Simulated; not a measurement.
# CaGe3, r2SCAN: a self-consistent calculation at fixed positions

Program: an electronic-structure code (development build), plane waves with its own PAW datasets. The cell is a known structure type with other elements put in, at an estimated volume. It was generated, and needn't be a real material.

## Input

Lengths are in Å, energies in eV and positions fractional. Keys for the starting density, mixing and convergence are left out.

```yaml
crystal:
  lattice:
    - [4.364867, 0.0, 0.0]
    - [0.0, 4.364867, 0.0]
    - [0.0, 0.0, 4.364867]
  atoms:
    - { symbol: Ca, position: [0.0, 0.0, 0.0] }
    - { symbol: Ge, position: [0.0, 0.5, 0.5] }
    - { symbol: Ge, position: [0.5, 0.0, 0.5] }
    - { symbol: Ge, position: [0.5, 0.5, 0.0] }
kpoints:
  mp_grid: { grid: [4, 4, 4], shift: [0.5, 0.5, 0.5] }
magnetization:
  spin_polarized: false
scf:
  occupations: { method: gaussian, width: 0.1283 }
  lower_state_search: "off"
hamiltonian:
  pseudopotentials: { kind: paw }
  xc: r2scan
basis:
  ecutwfc: 500
```

## Result

- Free energy: -14731.0885 eV per cell, -3682.7721 eV per atom (its zero depends on the PAW datasets)
- Energy extrapolated to zero smearing: -14731.0791 eV per cell
- Valence electrons: 52
- k-points at the start of the run: 4
- Spin: not polarised

Electrons near each atom are the smooth valence density's integral over a sphere (radii in Å: Ca 1.40, Ge 1.40). The spheres may overlap, only waves up to 11 Å⁻¹ are summed, and the values aren't ionic charges.

| Atom | Electrons |
|---|---|
| Ca 1 | 8.53 |
| Ge 2 | 12.71 |
| Ge 3 | 12.71 |
| Ge 4 | 12.71 |

Long-wave Fourier components of the smooth valence density, as the integral over the cell of the density times exp(-iG·r), in electrons:

| h k l | d, Å | Re | Im |
|---|---|---|---|
| 0 0 1 | 4.365 | -4.20 | 0.00 |
| 0 1 0 | 4.365 | -4.20 | 0.00 |
| 1 0 0 | 4.365 | -4.20 | 0.00 |
| 0 1 1 | 3.086 | -4.13 | 0.00 |
| 0 1 -1 | 3.086 | -4.13 | 0.00 |
| 1 0 1 | 3.086 | -4.13 | 0.00 |
| 1 0 -1 | 3.086 | -4.13 | 0.00 |
| 1 1 0 | 3.086 | -4.13 | 0.00 |
| 1 -1 0 | 3.086 | -4.13 | 0.00 |
| 1 1 1 | 2.520 | 30.6 | 0.00 |
| 1 1 -1 | 2.520 | 30.6 | 0.00 |
| 1 -1 1 | 2.520 | 30.6 | 0.00 |
| 1 -1 -1 | 2.520 | 30.6 | 0.00 |
| 0 0 2 | 2.182 | 27.3 | 0.00 |

This state isn't known to be the ground state.
